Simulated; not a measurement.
# Cl6Cs2Ag2, a composed functional: a self-consistent calculation at fixed positions

Program: an electronic-structure code (development build), plane waves with its own PAW datasets. The cell is strained, with displaced atoms. It was generated, and needn't be a real material.

## Input

Lengths are in Å, energies in eV and positions fractional. Keys for the starting density, mixing and convergence are left out.

```yaml
crystal:
  lattice:
    - [-0.025533, 7.313987, 0.00891]
    - [7.229133, -0.025533, 0.081609]
    - [3.540647, 3.63755, -5.307628]
  atoms:
    - { symbol: Cl, position: [0.23344, 0.219256, 0.987944] }
    - { symbol: Cl, position: [0.228106, 0.78586, 0.9894] }
    - { symbol: Cl, position: [0.779405, 0.771616, 0.0009] }
    - { symbol: Cl, position: [0.771131, 0.216622, 0.008123] }
    - { symbol: Cs, position: [0.766156, 0.253446, 0.484266] }
    - { symbol: Cs, position: [0.251268, 0.749311, 0.510318] }
    - { symbol: Ag, position: [0.507574, 0.503282, 0.996982] }
    - { symbol: Ag, position: [0.996141, 0.98785, 0.994672] }
    - { symbol: Cl, position: [0.281052, 0.274571, 0.442204] }
    - { symbol: Cl, position: [0.713808, 0.704249, 0.581873] }
kpoints:
  mp_grid: { grid: [3, 3, 4], shift: [0.5, 0.0, 0.5] }
magnetization:
  spin_polarized: false
scf:
  occupations: { method: fermi_dirac }
  lower_state_search: "off"
hamiltonian:
  pseudopotentials: { kind: paw }
  xc: { exchange: { slater: 0.35, pbe: 0.65 }, correlation: lda }
basis:
  ecutwfc: 420
```

## Result

- Free energy: -32949.4577 eV per cell, -3294.9458 eV per atom (its zero depends on the PAW datasets)
- Energy extrapolated to zero smearing: -32949.4446 eV per cell
- Valence electrons: 98
- k-points at the start of the run: 18
- Spin: not polarised

Electrons near each atom are the smooth valence density's integral over a sphere (radii in Å: Cl 1.28, Cs 1.40, Ag 1.40). The spheres may overlap, only waves up to 11 Å⁻¹ are summed, and the values aren't ionic charges.

| Atom | Electrons |
|---|---|
| Cl 1 | 6.21 |
| Cl 2 | 6.27 |
| Cl 3 | 6.31 |
| Cl 4 | 6.23 |
| Cs 5 | 6.68 |
| Cs 6 | 6.68 |
| Ag 7 | 18.10 |
| Ag 8 | 18.37 |
| Cl 9 | 6.24 |
| Cl 10 | 6.30 |

Long-wave Fourier components of the smooth valence density, as its integral over the cell times exp(-iG·r), in electrons:

| h k l | d, Å | Re | Im |
|---|---|---|---|
| 0 1 0 | 6.054 | 1.63 | 1.45 |
| 1 0 0 | 6.046 | 1.37 | 1.04 |
| 1 0 1 | 6.032 | 2.17 | 1.60 |
| 0 1 1 | 5.928 | 0.65 | 2.00 |
| 0 0 1 | 5.352 | 32.9 | 1.92 |
| 1 -1 0 | 5.159 | 32.4 | -2.17 |
| 1 1 1 | 5.123 | 32.2 | 1.77 |
| 1 -1 1 | 3.741 | 29.7 | -0.05 |
| 1 1 0 | 3.734 | 29.1 | -0.71 |
| 1 -1 -1 | 3.688 | 28.8 | -3.54 |
| 1 1 2 | 3.668 | 29.0 | 1.86 |
| 2 0 1 | 3.657 | 28.6 | -0.81 |
| 0 2 1 | 3.614 | 28.5 | 2.08 |
| 0 1 -1 | 3.229 | 8.42 | 1.74 |

This state isn't known to be the ground state.
